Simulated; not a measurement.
# Bi, r2SCAN: a self-consistent calculation at fixed positions

Program: an electronic-structure code (development build), plane waves with its own PAW datasets. The system is an isolated atom, molecule or cluster in a periodic box.

## Input

Lengths are in Å, energies in eV and positions fractional. Keys for the starting density, mixing and convergence are left out.

```yaml
crystal:
  lattice:
    - [7.385428, 0.0, 0.0]
    - [0.0, 7.621329, 0.0]
    - [0.0, 0.0, 7.790999]
  atoms:
    - { symbol: Bi, position: [0.5, 0.5, 0.5], spin: 3.0 }
kpoints:
  mp_grid: { grid: [1, 1, 1], shift: [0.0, 0.0, 0.0] }
magnetization:
  spin_polarized: true
scf:
  occupations: { method: fermi_dirac, width: 0.0114 }
hamiltonian:
  pseudopotentials: { kind: paw }
  xc: r2scan
basis:
  ecutwfc: 500
```

## Result

- Free energy: -12408.7187 eV per cell, -12408.7187 eV per atom (its zero depends on the PAW datasets)
- Energy extrapolated to zero smearing: -12408.7187 eV per cell
- Valence electrons: 15
- k-points at the start of the run: 1
- Spin: collinear
- Total spin moment of the cell: about 3.0 μB

Electrons near each atom are the smooth valence density's integral over a sphere (radii in Å: Bi 1.40). The spheres may overlap, only waves up to 11 Å⁻¹ are summed, and the values aren't ionic charges. The spin moments are the program's own, from other spheres that don't overlap.

| Atom | Electrons | Spin moment, μB |
|---|---|---|
| Bi 1 | 12.68 | 2.97 |

Long-wave Fourier components of the smooth valence density, as its integral over the cell times exp(-iG·r), in electrons:

| h k l | d, Å | Re | Im |
|---|---|---|---|
| 0 0 1 | 7.791 | -13.4 | 0.00 |
| 0 1 0 | 7.621 | -13.3 | 0.00 |
| 1 0 0 | 7.385 | -13.2 | 0.00 |
| 0 1 1 | 5.448 | 12.0 | 0.00 |
| 0 1 -1 | 5.448 | 12.0 | 0.00 |
| 1 0 1 | 5.360 | 11.9 | 0.00 |
| 1 0 -1 | 5.360 | 11.9 | 0.00 |
| 1 1 0 | 5.304 | 11.9 | 0.00 |
| 1 -1 0 | 5.304 | 11.9 | 0.00 |
| 1 1 1 | 4.384 | -10.8 | 0.00 |
| 1 1 -1 | 4.384 | -10.8 | 0.00 |
| 1 -1 1 | 4.384 | -10.8 | 0.00 |
| 1 -1 -1 | 4.384 | -10.8 | 0.00 |
| 0 0 2 | 3.896 | 9.94 | 0.00 |

This state isn't known to be the ground state.
